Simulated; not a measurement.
# Sc2Sb2, a composed functional: a self-consistent calculation at fixed positions

Program: an electronic-structure code (development build), plane waves with its own PAW datasets. The cell is strained, with displaced atoms. It was generated, and needn't be a real material.

## Input

Lengths are in Å, energies in eV and positions fractional. Keys for the starting density, mixing and convergence are left out.

```yaml
crystal:
  lattice:
    - [-5.490111, 2.814719, 2.779191]
    - [2.857128, 0.155495, 2.847841]
    - [2.902151, 3.018438, 0.110472]
  atoms:
    - { symbol: Sc, position: [0.99602, 0.000908, 0.99016] }
    - { symbol: Sc, position: [0.507806, 0.504613, 0.496788] }
    - { symbol: Sb, position: [0.251831, 0.769022, 0.740216] }
    - { symbol: Sb, position: [0.756479, 0.237185, 0.260608] }
kpoints:
  mp_grid: { grid: [3, 5, 5], shift: [0.5, 0.0, 0.5] }
magnetization:
  spin_polarized: false
scf:
  occupations: { method: fermi_dirac }
  lower_state_search: "off"
hamiltonian:
  pseudopotentials: { kind: paw }
  xc: { exchange: r2scan, correlation: pbesol }
basis:
  ecutwfc: 500
```

## Result

- Free energy: -17309.2827 eV per cell, -4327.3207 eV per atom (its zero depends on the PAW datasets)
- Energy extrapolated to zero smearing: -17309.2729 eV per cell
- Valence electrons: 52
- k-points at the start of the run: 38
- Spin: not polarised

Electrons near each atom are the smooth valence density's integral over a sphere (radii in Å: Sc 1.40, Sb 1.40). The spheres may overlap, only waves up to 11 Å⁻¹ are summed, and the values aren't ionic charges.

| Atom | Electrons |
|---|---|
| Sc 1 | 9.58 |
| Sc 2 | 9.56 |
| Sb 3 | 13.44 |
| Sb 4 | 13.50 |

Long-wave Fourier components of the smooth valence density, as the integral over the cell of the density times exp(-iG·r), in electrons:

| h k l | d, Å | Re | Im |
|---|---|---|---|
| 1 0 0 | 6.461 | 0.39 | 0.68 |
| 0 0 1 | 3.503 | -1.30 | 0.29 |
| 1 -1 -1 | 3.497 | -1.01 | 0.06 |
| 0 1 1 | 3.439 | -5.98 | 0.78 |
| 0 1 0 | 3.361 | 1.97 | 0.12 |
| 1 0 -1 | 3.266 | -5.74 | -0.27 |
| 2 0 0 | 3.231 | -5.70 | 0.68 |
| 1 -1 0 | 3.203 | -5.53 | 0.20 |
| 1 0 1 | 2.922 | 29.7 | -0.14 |
| 2 -1 -1 | 2.807 | 28.6 | -1.07 |
| 1 1 0 | 2.800 | 28.5 | -1.11 |
| 1 1 1 | 2.719 | 0.35 | 0.78 |
| 2 0 -1 | 2.549 | 0.58 | 0.54 |
| 2 -1 0 | 2.546 | -1.99 | 0.74 |

This state isn't known to be the ground state.
